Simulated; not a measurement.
# Mo4, r2SCANh: a self-consistent calculation at fixed positions

Program: an electronic-structure code (development build), plane waves with its own PAW datasets. The cell is strained, with displaced atoms. It was generated, and needn't be a real material.

## Input

Lengths are in Å, energies in eV and positions fractional. Keys for the starting density, mixing and convergence are left out.

```yaml
crystal:
  lattice:
    - [-0.021816, 3.054064, 3.105888]
    - [4.614203, -1.566226, 1.559413]
    - [1.519833, 1.517057, -1.553877]
  atoms:
    - { symbol: Mo, position: [0.998441, 0.98781, 0.041677], spin: 2.0 }
    - { symbol: Mo, position: [0.009447, 0.52971, 0.508581], spin: 2.0 }
    - { symbol: Mo, position: [0.496814, 0.244728, 0.270505], spin: 2.0 }
    - { symbol: Mo, position: [0.501972, 0.743988, 0.788726], spin: 2.0 }
kpoints:
  mp_grid: { grid: [3, 2, 4], shift: [0, 0, 0] }
magnetization:
  spin_polarized: true
scf:
  occupations: { method: fermi_dirac }
hamiltonian:
  pseudopotentials: { kind: paw }
  xc: r2scanh
basis:
  ecutwfc: 500
```

## Result

The hybrid ran on the mesh above. Its free energy and density were then corrected to a 4×4×7 mesh, by adding the change that an r2SCAN run showed between the two meshes.

- Free energy: -19867.7703 eV per cell, -4966.9426 eV per atom (its zero depends on the PAW datasets)
- Valence electrons: 56
- k-points at the start of the run: 14
- Spin: collinear
- Total spin moment of the cell: about -0.1 μB

Electrons near each atom are the smooth valence density's integral over a sphere (radii in Å: Mo 1.40). The spheres may overlap, only waves up to 11 Å⁻¹ are summed, and the values aren't ionic charges. The spin moments are the program's own, from other spheres that don't overlap.

| Atom | Electrons | Spin moment, μB |
|---|---|---|
| Mo 1 | 13.14 | -0.01 |
| Mo 2 | 13.14 | -0.01 |
| Mo 3 | 13.00 | -0.01 |
| Mo 4 | 13.16 | -0.01 |

Long-wave Fourier components of the smooth valence density, as its integral over the cell times exp(-iG·r), in electrons:

| h k l | d, Å | Re | Im |
|---|---|---|---|
| 0 1 0 | 5.048 | 0.11 | 2.95 |
| 1 0 0 | 4.355 | -0.01 | -0.60 |
| 1 1 0 | 3.300 | -0.01 | 2.82 |
| 1 -1 0 | 3.295 | 0.36 | -1.68 |
| 0 0 1 | 2.615 | 0.52 | -1.51 |
| 0 2 0 | 2.524 | -0.48 | -2.24 |
| 0 1 1 | 2.494 | -0.11 | -0.79 |
| 1 0 -1 | 2.261 | -0.63 | 1.41 |
| 1 0 1 | 2.223 | -0.88 | -0.60 |
| 1 2 0 | 2.185 | 19.5 | -0.54 |
| 1 -2 0 | 2.182 | 19.7 | 0.16 |
| 1 -1 -1 | 2.181 | 19.8 | 3.42 |
| 0 1 -1 | 2.181 | 19.4 | 3.19 |
| 2 0 0 | 2.178 | 19.9 | -0.42 |

This state isn't known to be the ground state.
